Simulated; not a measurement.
# CoAg5, HSE06: a self-consistent calculation at fixed positions

Program: an electronic-structure code (development build), plane waves with its own PAW datasets. The cell is a known structure type with other elements put in, at an estimated volume. It was generated, and needn't be a real material.

## Input

Lengths are in Å, energies in eV and positions fractional. Keys for the starting density, mixing and convergence are left out.

```yaml
crystal:
  lattice:
    - [2.659696, 4.606725, 0.0]
    - [-2.659696, 4.606725, 0.0]
    - [0.0, 0.0, 4.297238]
  atoms:
    - { symbol: Co, position: [0.0, 0.0, 0.0] }
    - { symbol: Ag, position: [0.3333, 0.3334, 0.0] }
    - { symbol: Ag, position: [0.6666, 0.6667, 0.0] }
    - { symbol: Ag, position: [0.5, 0.5, 0.5] }
    - { symbol: Ag, position: [0.5, 0.0, 0.5] }
    - { symbol: Ag, position: [0.0, 0.5, 0.5] }
kpoints:
  mp_grid: { grid: [2, 2, 3], shift: [0, 0, 0] }
magnetization:
  spin_polarized: false
scf:
  occupations: { method: fermi_dirac }
hamiltonian:
  pseudopotentials: { kind: paw }
  xc: hse06
basis:
  ecutwfc: 420
```

## Result

The hybrid ran on the mesh above. Its free energy and density were then corrected to a 4×4×4 mesh, by adding the change that a PBE run showed between the two meshes.

- Free energy: -43087.8595 eV per cell, -7181.3099 eV per atom (its zero depends on the PAW datasets)
- Valence electrons: 112
- k-points at the start of the run: 6
- Spin: not polarised

Electrons near each atom are the smooth valence density's integral over a sphere (radii in Å: Co 1.39, Ag 1.40). The spheres may overlap, only waves up to 11 Å⁻¹ are summed, and the values aren't ionic charges.

| Atom | Electrons |
|---|---|
| Co 1 | 15.86 |
| Ag 2 | 18.30 |
| Ag 3 | 18.30 |
| Ag 4 | 18.34 |
| Ag 5 | 18.36 |
| Ag 6 | 18.36 |

Long-wave Fourier components of the smooth valence density, as its integral over the cell times exp(-iG·r), in electrons:

| h k l | d, Å | Re | Im |
|---|---|---|---|
| 0 1 0 | 4.607 | -16.9 | 0.00 |
| 1 0 0 | 4.607 | -16.9 | 0.00 |
| 1 1 0 | 4.607 | -16.8 | 0.00 |
| 0 0 1 | 4.297 | -0.91 | 0.00 |
| 0 1 1 | 3.142 | 12.9 | 0.00 |
| 0 1 -1 | 3.142 | 12.9 | 0.00 |
| 1 0 1 | 3.142 | 12.9 | 0.00 |
| 1 0 -1 | 3.142 | 12.9 | 0.00 |
| 1 1 1 | 3.142 | 12.9 | 0.00 |
| 1 1 -1 | 3.142 | 12.9 | 0.00 |
| 1 -1 0 | 2.660 | 23.1 | 0.01 |
| 1 2 0 | 2.660 | 23.3 | -0.01 |
| 2 1 0 | 2.660 | 23.3 | 0.01 |
| 0 2 0 | 2.303 | 30.6 | 0.01 |

This state isn't known to be the ground state.
